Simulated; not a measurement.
# YNi, r2SCAN: a self-consistent calculation at fixed positions

Program: an electronic-structure code (development build), plane waves with its own PAW datasets. The cell is a known structure type with other elements put in, at an estimated volume. It was generated, and needn't be a real material.

## Input

Lengths are in Å, energies in eV and positions fractional. Keys for the starting density, mixing and convergence are left out.

```yaml
crystal:
  lattice:
    - [0.0, 2.408908, 2.408908]
    - [2.408908, 0.0, 2.408908]
    - [2.408908, 2.408908, 0.0]
  atoms:
    - { symbol: "Y", position: [0.0, 0.0, 0.0] }
    - { symbol: Ni, position: [0.5, 0.5, 0.5] }
kpoints:
  mp_grid: { grid: [6, 6, 6], shift: [0.0, 0.0, 0.0] }
magnetization:
  spin_polarized: false
scf:
  occupations: { method: fermi_dirac }
  lower_state_search: "off"
hamiltonian:
  pseudopotentials: { kind: paw }
  xc: r2scan
basis:
  ecutwfc: 500
```

## Result

- Free energy: -9703.0791 eV per cell, -4851.5395 eV per atom (its zero depends on the PAW datasets)
- Energy extrapolated to zero smearing: -9703.0674 eV per cell
- Valence electrons: 29
- k-points at the start of the run: 16
- Spin: not polarised

Electrons near each atom are the smooth valence density's integral over a sphere (radii in Å: Y 1.40, Ni 1.38). The spheres may overlap, only waves up to 11 Å⁻¹ are summed, and the values aren't ionic charges.

| Atom | Electrons |
|---|---|
| Y 1 | 9.73 |
| Ni 2 | 18.40 |

Long-wave Fourier components of the smooth valence density, as its integral over the cell times exp(-iG·r), in electrons:

| h k l | d, Å | Re | Im |
|---|---|---|---|
| 0 1 0 | 2.782 | -8.32 | 0.00 |
| 1 0 0 | 2.782 | -8.32 | 0.00 |
| 1 1 1 | 2.782 | -8.32 | 0.00 |
| 0 0 1 | 2.782 | -8.32 | 0.00 |
| 0 1 1 | 2.409 | 16.0 | 0.00 |
| 1 0 1 | 2.409 | 16.0 | 0.00 |
| 1 1 0 | 2.409 | 16.0 | 0.00 |
| 1 -1 0 | 1.703 | 10.9 | 0.00 |
| 0 1 -1 | 1.703 | 10.9 | 0.00 |
| 1 0 -1 | 1.703 | 10.9 | 0.00 |
| 1 2 1 | 1.703 | 10.9 | 0.00 |
| 2 1 1 | 1.703 | 10.9 | 0.00 |
| 1 1 2 | 1.703 | 10.9 | 0.00 |
| 0 2 1 | 1.453 | -6.43 | 0.00 |

This state isn't known to be the ground state.
